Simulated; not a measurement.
# Ge2Rh2Gd, a composed functional: a self-consistent calculation at fixed positions

Program: an electronic-structure code (development build), plane waves with its own PAW datasets. The cell is a known structure type with other elements put in, at an estimated volume. It was generated, and needn't be a real material.

## Input

Lengths are in Å, energies in eV and positions fractional. Keys for the starting density, mixing and convergence are left out.

```yaml
crystal:
  lattice:
    - [0.0, 4.118993, 0.0]
    - [4.118993, 0.0, 0.0]
    - [2.059497, 2.059497, -5.14124]
  atoms:
    - { symbol: Ge, position: [0.38, 0.38, 0.24] }
    - { symbol: Ge, position: [0.62, 0.62, 0.76] }
    - { symbol: Rh, position: [0.75, 0.25, 0.5] }
    - { symbol: Rh, position: [0.25, 0.75, 0.5] }
    - { symbol: Gd, position: [0.0, 0.0, 0.0] }
kpoints:
  mp_grid: { grid: [5, 5, 4], shift: [0.5, 0.5, 0.0] }
magnetization:
  spin_polarized: false
scf:
  occupations: { method: methfessel_paxton, width: 0.0103 }
  lower_state_search: "off"
hamiltonian:
  pseudopotentials: { kind: paw }
  xc: { exchange: { slater: 0.42, rpbe: 0.58 }, correlation: pbe }
basis:
  ecutwfc: 420
```

## Result

- Free energy: -30386.3872 eV per cell, -6077.2774 eV per atom (its zero depends on the PAW datasets)
- Energy extrapolated to zero smearing: -30386.3868 eV per cell
- Valence electrons: 80
- k-points at the start of the run: 33
- Spin: not polarised

Electrons near each atom are the smooth valence density's integral over a sphere (radii in Å: Ge 1.40, Rh 1.40, Gd 1.40). The spheres may overlap, only waves up to 11 Å⁻¹ are summed, and the values aren't ionic charges.

| Atom | Electrons |
|---|---|
| Ge 1 | 13.40 |
| Ge 2 | 13.40 |
| Rh 3 | 16.45 |
| Rh 4 | 16.45 |
| Gd 5 | 15.88 |

Long-wave Fourier components of the smooth valence density, as its integral over the cell times exp(-iG·r), in electrons:

| h k l | d, Å | Re | Im |
|---|---|---|---|
| 0 0 1 | 5.141 | -12.7 | 0.00 |
| 0 1 0 | 3.824 | -3.33 | 0.00 |
| 1 0 0 | 3.824 | -3.33 | 0.00 |
| 0 1 1 | 3.824 | -3.33 | 0.00 |
| 1 0 1 | 3.824 | -3.33 | 0.00 |
| 1 1 1 | 2.913 | 8.33 | 0.00 |
| 1 -1 0 | 2.913 | 8.33 | 0.00 |
| 0 1 2 | 2.635 | 20.7 | 0.00 |
| 0 1 -1 | 2.635 | 20.7 | 0.00 |
| 1 0 2 | 2.635 | 20.7 | 0.00 |
| 1 0 -1 | 2.635 | 20.7 | 0.00 |
| 0 0 2 | 2.571 | 9.92 | 0.00 |
| 1 1 0 | 2.534 | 28.1 | 0.00 |
| 1 -1 1 | 2.534 | 28.1 | 0.00 |

This state isn't known to be the ground state.
